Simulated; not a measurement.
# Ge2O6Li4, a composed functional: a self-consistent calculation at fixed positions

Program: an electronic-structure code (development build), plane waves with its own PAW datasets. The cell matches entry 8103600 of the Crystallography Open Database, at 0.975 times its volume per atom.

## Input

Lengths are in Å, energies in eV and positions fractional. Keys for the starting density, mixing and convergence are left out.

```yaml
crystal:
  lattice:
    - [4.77589739, 2.7171158, 0.0]
    - [4.77589739, -2.7171158, 0.0]
    - [0.0, 0.0, -4.80167553]
  atoms:
    - { symbol: Ge, position: [0.1782, 0.8218, 0.5] }
    - { symbol: Ge, position: [0.8218, 0.1782, 0.0] }
    - { symbol: O, position: [0.1315, 0.8685, 0.1297] }
    - { symbol: O, position: [0.8685, 0.1315, 0.6297] }
    - { symbol: Li, position: [0.5198, 0.8318, 0.9847] }
    - { symbol: Li, position: [0.4802, 0.1682, 0.4847] }
    - { symbol: Li, position: [0.1682, 0.4802, 0.9847] }
    - { symbol: Li, position: [0.8318, 0.5198, 0.4847] }
    - { symbol: O, position: [0.4695, 0.8349, 0.5914] }
    - { symbol: O, position: [0.5305, 0.1651, 0.0914] }
    - { symbol: O, position: [0.1651, 0.5305, 0.5914] }
    - { symbol: O, position: [0.8349, 0.4695, 0.0914] }
kpoints:
  mp_grid: { grid: [4, 4, 4], shift: [0.5, 0.5, 0.5] }
magnetization:
  spin_polarized: false
scf:
  occupations: { method: fermi_dirac, width: 0.029 }
  lower_state_search: "off"
hamiltonian:
  pseudopotentials: { kind: paw }
  xc: { exchange: rpw86, correlation: lyp }
basis:
  ecutwfc: 420
```

## Result

- Free energy: -12930.5565 eV per cell, -1077.5464 eV per atom (its zero depends on the PAW datasets)
- Energy extrapolated to zero smearing: -12930.5565 eV per cell
- Valence electrons: 76
- k-points at the start of the run: 12
- Spin: not polarised

Electrons near each atom are the smooth valence density's integral over a sphere (radii in Å: Ge 1.40, O 0.95, Li 1.40). The spheres may overlap, only waves up to 11 Å⁻¹ are summed, and the values aren't ionic charges.

| Atom | Electrons |
|---|---|
| Ge 1 | 15.22 |
| Ge 2 | 15.22 |
| O 3 | 5.84 |
| O 4 | 5.84 |
| Li 5 | 3.71 |
| Li 6 | 3.71 |
| Li 7 | 3.71 |
| Li 8 | 3.71 |
| O 9 | 5.83 |
| O 10 | 5.83 |
| O 11 | 5.83 |
| O 12 | 5.83 |

Long-wave Fourier components of the smooth valence density, as its integral over the cell times exp(-iG·r), in electrons:

| h k l | d, Å | Re | Im |
|---|---|---|---|
| 1 1 0 | 4.776 | 20.8 | 0.00 |
| 0 1 0 | 4.723 | 9.77 | 0.00 |
| 1 0 0 | 4.723 | 9.77 | 0.00 |
| 0 1 1 | 3.367 | -0.74 | -18.9 |
| 0 1 -1 | 3.367 | 0.74 | -18.9 |
| 1 0 1 | 3.367 | 0.74 | 18.9 |
| 1 0 -1 | 3.367 | -0.74 | 18.9 |
| 1 2 0 | 2.747 | 24.5 | 0.00 |
| 2 1 0 | 2.747 | 24.5 | 0.00 |
| 1 -1 0 | 2.717 | -26.0 | 0.00 |
| 0 0 2 | 2.401 | 29.1 | -20.4 |
| 2 2 0 | 2.388 | 10.3 | 0.00 |
| 1 2 1 | 2.385 | 11.8 | -5.37 |
| 1 2 -1 | 2.385 | -11.8 | -5.37 |

This state isn't known to be the ground state.
